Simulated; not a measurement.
# Ag, r2SCAN: a self-consistent calculation at fixed positions

Program: an electronic-structure code (development build), plane waves with its own PAW datasets. The cell is a known structure type with other elements put in, at an estimated volume. It was generated, and needn't be a real material.

## Input

Lengths are in Å, energies in eV and positions fractional. Keys for the starting density, mixing and convergence are left out.

```yaml
crystal:
  lattice:
    - [0.0, 2.13982, 2.13982]
    - [2.13982, 0.0, 2.13982]
    - [2.13982, 2.13982, 0.0]
  atoms:
    - { symbol: Ag, position: [0.0, 0.0, 0.0] }
kpoints:
  mp_grid: { grid: [7, 7, 7], shift: [0.0, 0.0, 0.0] }
magnetization:
  spin_polarized: false
scf:
  occupations: { method: fermi_dirac, width: 0.0629 }
  lower_state_search: "off"
hamiltonian:
  pseudopotentials: { kind: paw }
  xc: r2scan
basis:
  ecutwfc: 500
```

## Result

- Free energy: -7603.9162 eV per cell, -7603.9162 eV per atom (its zero depends on the PAW datasets)
- Energy extrapolated to zero smearing: -7603.9151 eV per cell
- Valence electrons: 19
- k-points at the start of the run: 20
- Spin: not polarised

Electrons near each atom are the smooth valence density's integral over a sphere (radii in Å: Ag 1.40). The spheres may overlap, only waves up to 11 Å⁻¹ are summed, and the values aren't ionic charges.

| Atom | Electrons |
|---|---|
| Ag 1 | 17.98 |

Long-wave Fourier components of the smooth valence density, as its integral over the cell times exp(-iG·r), in electrons:

| h k l | d, Å | Re | Im |
|---|---|---|---|
| 0 0 1 | 2.471 | 10.7 | 0.00 |
| 0 1 0 | 2.471 | 10.7 | 0.00 |
| 1 0 0 | 2.471 | 10.7 | 0.00 |
| 1 1 1 | 2.471 | 10.7 | 0.00 |
| 0 1 1 | 2.140 | 9.16 | 0.00 |
| 1 0 1 | 2.140 | 9.16 | 0.00 |
| 1 1 0 | 2.140 | 9.16 | 0.00 |
| 0 1 -1 | 1.513 | 5.16 | 0.00 |
| 1 0 -1 | 1.513 | 5.16 | 0.00 |
| 1 1 2 | 1.513 | 5.16 | 0.00 |
| 1 2 1 | 1.513 | 5.16 | 0.00 |
| 1 -1 0 | 1.513 | 5.16 | 0.00 |
| 2 1 1 | 1.513 | 5.16 | 0.00 |
| 0 1 2 | 1.290 | 3.40 | 0.00 |

This state isn't known to be the ground state.
